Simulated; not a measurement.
# AuAg4O2, PBE: a self-consistent calculation at fixed positions

Program: an electronic-structure code (development build), plane waves with its own PAW datasets. The cell is a known structure type with other elements put in, then strained and with its atoms displaced. It was generated, and needn't be a real material.

## Input

Lengths are in Å, energies in eV and positions fractional. Keys for the starting density, mixing and convergence are left out.

```yaml
crystal:
  lattice:
    - [2.005788, 3.497015, 0.019956]
    - [-2.002521, 3.495129, 0.00381]
    - [0.02704, -2.30681, 7.003983]
  atoms:
    - { symbol: Au, position: [0.026766, 0.978104, 0.981998] }
    - { symbol: Ag, position: [0.140068, 0.162729, 0.393832] }
    - { symbol: Ag, position: [0.873652, 0.823851, 0.578092] }
    - { symbol: Ag, position: [0.36121, 0.459718, 0.289162] }
    - { symbol: Ag, position: [0.523072, 0.620767, 0.698961] }
    - { symbol: O, position: [0.294953, 0.171394, 0.757765] }
    - { symbol: O, position: [0.802915, 0.690103, 0.202618] }
kpoints:
  mp_grid: { grid: [5, 5, 3], shift: [0.5, 0.0, 0.0] }
magnetization:
  spin_polarized: false
scf:
  occupations: { method: fermi_dirac }
  lower_state_search: "off"
hamiltonian:
  pseudopotentials: { kind: paw }
  xc: pbe
basis:
  ecutwfc: 420
```

## Result

- Free energy: -44634.8830 eV per cell, -6376.4119 eV per atom (its zero depends on the PAW datasets)
- Energy extrapolated to zero smearing: -44634.8474 eV per cell
- Valence electrons: 107
- k-points at the start of the run: 38
- Spin: not polarised

Electrons near each atom are the smooth valence density's integral over a sphere (radii in Å: Au 1.40, Ag 1.40, O 0.95). The spheres may overlap, only waves up to 11 Å⁻¹ are summed, and the values aren't ionic charges.

| Atom | Electrons |
|---|---|
| Au 1 | 17.62 |
| Ag 2 | 18.63 |
| Ag 3 | 18.54 |
| Ag 4 | 18.69 |
| Ag 5 | 18.66 |
| O 6 | 5.52 |
| O 7 | 5.49 |

Long-wave Fourier components of the smooth valence density, as its integral over the cell times exp(-iG·r), in electrons:

| h k l | d, Å | Re | Im |
|---|---|---|---|
| 0 0 1 | 7.012 | -19.7 | -0.75 |
| 0 0 2 | 3.506 | -8.17 | 0.98 |
| 1 1 -1 | 3.445 | 5.75 | -5.77 |
| 1 0 0 | 3.438 | 9.03 | -11.6 |
| 0 1 0 | 3.428 | 3.39 | 8.62 |
| 1 1 0 | 3.324 | 8.82 | 0.02 |
| 0 1 -1 | 3.304 | 24.3 | -7.97 |
| 1 0 -1 | 3.293 | 17.8 | 6.94 |
| 1 0 1 | 2.915 | -9.06 | -5.30 |
| 1 1 -2 | 2.902 | -5.00 | 0.48 |
| 0 1 1 | 2.895 | -8.51 | 5.61 |
| 1 1 1 | 2.698 | 19.4 | 2.47 |
| 0 1 -2 | 2.684 | 3.76 | -3.17 |
| 1 0 -2 | 2.667 | 8.30 | 2.69 |

This state isn't known to be the ground state.
